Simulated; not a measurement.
# Gd3In3Au3, PBE: a self-consistent calculation at fixed positions

Program: an electronic-structure code (development build), plane waves with its own PAW datasets. The cell matches entry 1510157 of the Crystallography Open Database, at 1.046 times its volume per atom.

## Input

Lengths are in Å, energies in eV and positions fractional. Keys for the starting density, mixing and convergence are left out.

```yaml
crystal:
  lattice:
    - [3.904797, 6.763303, 0.0]
    - [-3.904797, 6.763303, 0.0]
    - [0.0, 0.0, 4.051487]
  atoms:
    - { symbol: Gd, position: [0.585, 0.415, 0.5] }
    - { symbol: Gd, position: [0.415, 0.0, 0.5] }
    - { symbol: Gd, position: [1.0, 0.585, 0.5] }
    - { symbol: In, position: [0.245, 0.755, 0.0] }
    - { symbol: In, position: [0.755, 0.0, 0.0] }
    - { symbol: In, position: [0.0, 0.245, 0.0] }
    - { symbol: Au, position: [0.3333, 0.3334, 0.0] }
    - { symbol: Au, position: [0.6667, 0.6666, 0.0] }
    - { symbol: Au, position: [0.0, 0.0, 0.5] }
kpoints:
  mp_grid: { grid: [3, 3, 5], shift: [0.0, 0.0, 0.0] }
magnetization:
  spin_polarized: false
scf:
  occupations: { method: fermi_dirac }
  lower_state_search: "off"
hamiltonian:
  pseudopotentials: { kind: paw }
  xc: pbe
basis:
  ecutwfc: 420
```

## Result

- Free energy: -84223.8938 eV per cell, -9358.2104 eV per atom (its zero depends on the PAW datasets)
- Energy extrapolated to zero smearing: -84222.5706 eV per cell
- Valence electrons: 150
- k-points at the start of the run: 12
- Spin: not polarised

Electrons near each atom are the smooth valence density's integral over a sphere (radii in Å: Gd 1.40, In 1.40, Au 1.40). The spheres may overlap, only waves up to 11 Å⁻¹ are summed, and the values aren't ionic charges.

| Atom | Electrons |
|---|---|
| Gd 1 | 15.83 |
| Gd 2 | 15.83 |
| Gd 3 | 15.83 |
| In 4 | 11.54 |
| In 5 | 11.54 |
| In 6 | 11.54 |
| Au 7 | 17.89 |
| Au 8 | 17.89 |
| Au 9 | 18.00 |

Long-wave Fourier components of the smooth valence density, as its integral over the cell times exp(-iG·r), in electrons:

| h k l | d, Å | Re | Im |
|---|---|---|---|
| 0 1 0 | 6.763 | 0.75 | 0.00 |
| 1 0 0 | 6.763 | 0.77 | 0.00 |
| 1 1 0 | 6.763 | 0.77 | 0.00 |
| 0 0 1 | 4.051 | 3.76 | 0.00 |
| 1 2 0 | 3.905 | 18.1 | -6.25 |
| 1 -1 0 | 3.905 | 18.1 | -6.25 |
| 2 1 0 | 3.905 | 18.1 | 6.25 |
| 0 1 1 | 3.476 | -8.82 | 0.00 |
| 0 1 -1 | 3.476 | -8.82 | 0.00 |
| 1 0 1 | 3.476 | -8.80 | 0.00 |
| 1 0 -1 | 3.476 | -8.80 | 0.00 |
| 1 1 1 | 3.476 | -8.80 | 0.00 |
| 1 1 -1 | 3.476 | -8.80 | 0.00 |
| 0 2 0 | 3.382 | 14.4 | 0.00 |

This state isn't known to be the ground state.
